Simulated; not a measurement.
# PrS, r2SCAN: a self-consistent calculation at fixed positions

Program: an electronic-structure code (development build), plane waves with its own PAW datasets. The cell is a known structure type with other elements put in, then strained and with its atoms displaced. It was generated, and needn't be a real material.

## Input

Lengths are in Å, energies in eV and positions fractional. Keys for the starting density, mixing and convergence are left out.

```yaml
crystal:
  lattice:
    - [-0.017841, 2.872702, 2.919622]
    - [2.873317, -0.012413, 2.914193]
    - [2.8327, 2.826656, 0.028204]
  atoms:
    - { symbol: Pr, position: [0.041484, 0.99325, 0.964858] }
    - { symbol: S, position: [0.517294, 0.38707, 0.605249] }
kpoints:
  mp_grid: { grid: [5, 5, 6], shift: [0.5, 0.0, 0.5] }
magnetization:
  spin_polarized: false
scf:
  occupations: { method: fermi_dirac }
  lower_state_search: standard
hamiltonian:
  pseudopotentials: { kind: paw }
  xc: r2scan
basis:
  ecutwfc: 500
```

## Result

- Free energy: -7857.2295 eV per cell, -3928.6148 eV per atom (its zero depends on the PAW datasets)
- Energy extrapolated to zero smearing: -7857.0890 eV per cell
- Valence electrons: 19
- k-points at the start of the run: 75
- Spin: not polarised

Electrons near each atom are the smooth valence density's integral over a sphere (radii in Å: Pr 1.40, S 1.32). The spheres may overlap, only waves up to 11 Å⁻¹ are summed, and the values aren't ionic charges.

| Atom | Electrons |
|---|---|
| Pr 1 | 10.55 |
| S 2 | 5.58 |

Long-wave Fourier components of the smooth valence density, as the integral over the cell of the density times exp(-iG·r), in electrons:

| h k l | d, Å | Re | Im |
|---|---|---|---|
| 1 0 0 | 3.345 | 3.09 | -1.33 |
| 0 1 0 | 3.336 | 4.06 | -1.83 |
| 1 1 1 | 3.316 | 3.26 | 0.20 |
| 0 0 1 | 3.273 | 3.74 | 3.32 |
| 1 1 0 | 2.903 | 7.27 | 0.28 |
| 0 1 1 | 2.861 | 7.51 | 1.48 |
| 1 0 1 | 2.855 | 6.93 | -1.92 |
| 2 1 1 | 2.048 | 3.33 | -0.81 |
| 1 2 1 | 2.046 | 3.30 | 0.66 |
| 1 -1 0 | 2.042 | 3.07 | -1.42 |
| 1 0 -1 | 2.030 | 2.98 | -0.71 |
| 0 1 -1 | 2.024 | 2.62 | 0.39 |
| 1 1 2 | 2.001 | 2.97 | -0.01 |
| 2 2 1 | 1.752 | 1.23 | -0.44 |

This state isn't known to be the ground state. Spin polarisation was switched off, and a magnetic state may lie much lower.
